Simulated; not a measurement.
# Mg4Se12F4, PBE: a self-consistent calculation at fixed positions

Program: an electronic-structure code (development build), plane waves with its own PAW datasets. The cell is a slab in vacuum. It was generated, and needn't be a real material.

## Input

Lengths are in Å, energies in eV and positions fractional. Keys for the starting density, mixing and convergence are left out.

```yaml
crystal:
  lattice:
    - [11.568122, 0.0, 0.0]
    - [1.835638, 6.204752, 0.0]
    - [0.0, 0.0, 13.533588]
  atoms:
    - { symbol: Mg, position: [0.356732, 0.094356, 0.089499] }
    - { symbol: Mg, position: [0.970843, 0.771095, 0.316178] }
    - { symbol: Mg, position: [0.228073, 0.637161, 0.153156] }
    - { symbol: Mg, position: [0.826329, 0.343613, 0.400753] }
    - { symbol: Se, position: [0.878246, 0.129985, 0.212831] }
    - { symbol: Se, position: [0.496648, 0.851248, 0.447786] }
    - { symbol: Se, position: [0.151373, 0.010742, 0.056484] }
    - { symbol: Se, position: [0.748851, 0.688384, 0.304414] }
    - { symbol: Se, position: [0.009704, 0.579867, 0.136953] }
    - { symbol: Se, position: [0.607604, 0.276377, 0.370981] }
    - { symbol: Se, position: [0.72171, 0.561949, 0.029211] }
    - { symbol: Se, position: [0.308147, 0.271358, 0.254357] }
    - { symbol: Se, position: [0.446053, 0.698011, 0.179453] }
    - { symbol: Se, position: [0.057161, 0.384288, 0.41375] }
    - { symbol: Se, position: [0.577609, 0.120677, 0.10302] }
    - { symbol: Se, position: [0.176107, 0.845267, 0.330211] }
    - { symbol: F, position: [0.055737, 0.221632, 0.171471] }
    - { symbol: F, position: [0.642151, 0.938395, 0.408197] }
    - { symbol: F, position: [0.562479, 0.475031, 0.066836] }
    - { symbol: F, position: [0.159369, 0.167111, 0.291225] }
kpoints:
  mp_grid: { grid: [2, 3, 1], shift: [0.5, 0.5, 0.0] }
magnetization:
  spin_polarized: false
scf:
  occupations: { method: fermi_dirac }
  lower_state_search: "off"
hamiltonian:
  pseudopotentials: { kind: paw }
  xc: pbe
basis:
  ecutwfc: 420
```

## Result

- Free energy: -76545.2071 eV per cell, -3827.2604 eV per atom (its zero depends on the PAW datasets)
- Energy extrapolated to zero smearing: -76544.8602 eV per cell
- Valence electrons: 260
- k-points at the start of the run: 3
- Spin: not polarised

Electrons near each atom are the smooth valence density's integral over a sphere (radii in Å: Mg 1.40, Se 1.40, F 0.96). The spheres may overlap, only waves up to 11 Å⁻¹ are summed, and the values aren't ionic charges.

| Atom | Electrons |
|---|---|
| Mg 1 | 8.99 |
| Mg 2 | 8.97 |
| Mg 3 | 8.97 |
| Mg 4 | 8.84 |
| Se 5 | 14.67 |
| Se 6 | 14.65 |
| Se 7 | 14.84 |
| Se 8 | 14.79 |
| Se 9 | 14.74 |
| Se 10 | 14.65 |
| Se 11 | 14.53 |
| Se 12 | 14.85 |
| Se 13 | 14.73 |
| Se 14 | 14.77 |
| Se 15 | 14.63 |
| Se 16 | 14.83 |
| F 17 | 6.58 |
| F 18 | 6.62 |
| F 19 | 6.56 |
| F 20 | 6.62 |

Long-wave Fourier components of the smooth valence density, as its integral over the cell times exp(-iG·r), in electrons:

| h k l | d, Å | Re | Im |
|---|---|---|---|
| 0 0 1 | 13.534 | 14.8 | -175 |
| 1 0 0 | 11.093 | 1.51 | -1.28 |
| 1 0 1 | 8.579 | -11.7 | -22.9 |
| 1 0 -1 | 8.579 | 5.88 | -0.56 |
| 0 0 2 | 6.767 | -16.9 | -4.94 |
| 1 1 0 | 6.219 | -14.0 | -30.6 |
| 0 1 0 | 6.205 | 2.07 | -4.00 |
| 1 0 2 | 5.777 | -47.2 | 25.3 |
| 1 0 -2 | 5.777 | -1.42 | 9.52 |
| 1 1 1 | 5.651 | 7.49 | 0.12 |
| 1 1 -1 | 5.651 | 19.1 | -8.69 |
| 0 1 1 | 5.640 | -7.31 | -3.15 |
| 0 1 -1 | 5.640 | 1.11 | 1.59 |
| 2 0 0 | 5.546 | 8.79 | -38.1 |

This state isn't known to be the ground state.
